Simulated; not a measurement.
# Pr2S2, r2SCAN: a self-consistent calculation at fixed positions

Program: an electronic-structure code (development build), plane waves with its own PAW datasets. The cell is a known structure type with other elements put in, at an estimated volume. It was generated, and needn't be a real material.

## Input

Lengths are in Å, energies in eV and positions fractional. Keys for the starting density, mixing and convergence are left out.

```yaml
crystal:
  lattice:
    - [0.0, 2.82759, 2.82759]
    - [2.82759, 0.0, 2.82759]
    - [5.65518, 5.65518, 0.0]
  atoms:
    - { symbol: Pr, position: [0.0, 0.0, 0.0], spin: -2.0 }
    - { symbol: Pr, position: [0.0, 0.0, 0.5], spin: 2.0 }
    - { symbol: S, position: [0.5, 0.5, 0.25] }
    - { symbol: S, position: [0.5, 0.5, 0.75] }
kpoints:
  mp_grid: { grid: [6, 6, 3], shift: [0.0, 0.0, 0.0] }
magnetization:
  spin_polarized: true
scf:
  occupations: { method: gaussian, width: 0.0137 }
hamiltonian:
  pseudopotentials: { kind: paw }
  xc: r2scan
basis:
  ecutwfc: 500
```

## Result

- Free energy: -15718.6349 eV per cell, -3929.6587 eV per atom (its zero depends on the PAW datasets)
- Energy extrapolated to zero smearing: -15718.6349 eV per cell
- Valence electrons: 38
- k-points at the start of the run: 56 (the crystal's symmetry wasn't imposed)
- Spin: collinear
- Total spin moment of the cell: about -0.1 μB

Electrons near each atom are the smooth valence density's integral over a sphere (radii in Å: Pr 1.40, S 1.32). The spheres may overlap, only waves up to 11 Å⁻¹ are summed, and the values aren't ionic charges. The spin moments are the program's own, from other spheres that don't overlap.

| Atom | Electrons | Spin moment, μB |
|---|---|---|
| Pr 1 | 10.56 | -2.25 |
| Pr 2 | 10.54 | 2.18 |
| S 3 | 5.56 | 0.00 |
| S 4 | 5.56 | 0.00 |

Long-wave Fourier components of the smooth valence density, as its integral over the cell times exp(-iG·r), in electrons:

| h k l | d, Å | Re | Im |
|---|---|---|---|
| 0 0 2 | 3.265 | 6.54 | 0.00 |
| 0 1 0 | 3.265 | 6.53 | 0.00 |
| 1 0 0 | 3.265 | 6.52 | 0.00 |
| 1 1 2 | 3.265 | 6.53 | 0.00 |
| 0 1 2 | 2.828 | 15.2 | 0.00 |
| 1 0 2 | 2.828 | 15.2 | 0.00 |
| 1 1 0 | 2.828 | 15.2 | 0.00 |
| 0 1 -1 | 2.595 | 0.03 | 0.00 |
| 1 1 3 | 2.595 | 0.04 | 0.00 |
| 0 1 3 | 2.177 | 0.02 | 0.00 |
| 1 0 3 | 2.177 | 0.04 | 0.00 |
| 1 1 -1 | 2.177 | 0.02 | 0.00 |
| 0 0 3 | 2.177 | 0.05 | 0.00 |
| 0 1 -2 | 1.999 | 6.53 | 0.00 |

This state isn't known to be the ground state. An open f shell has many self-consistent states, and a run often ends in a higher one.
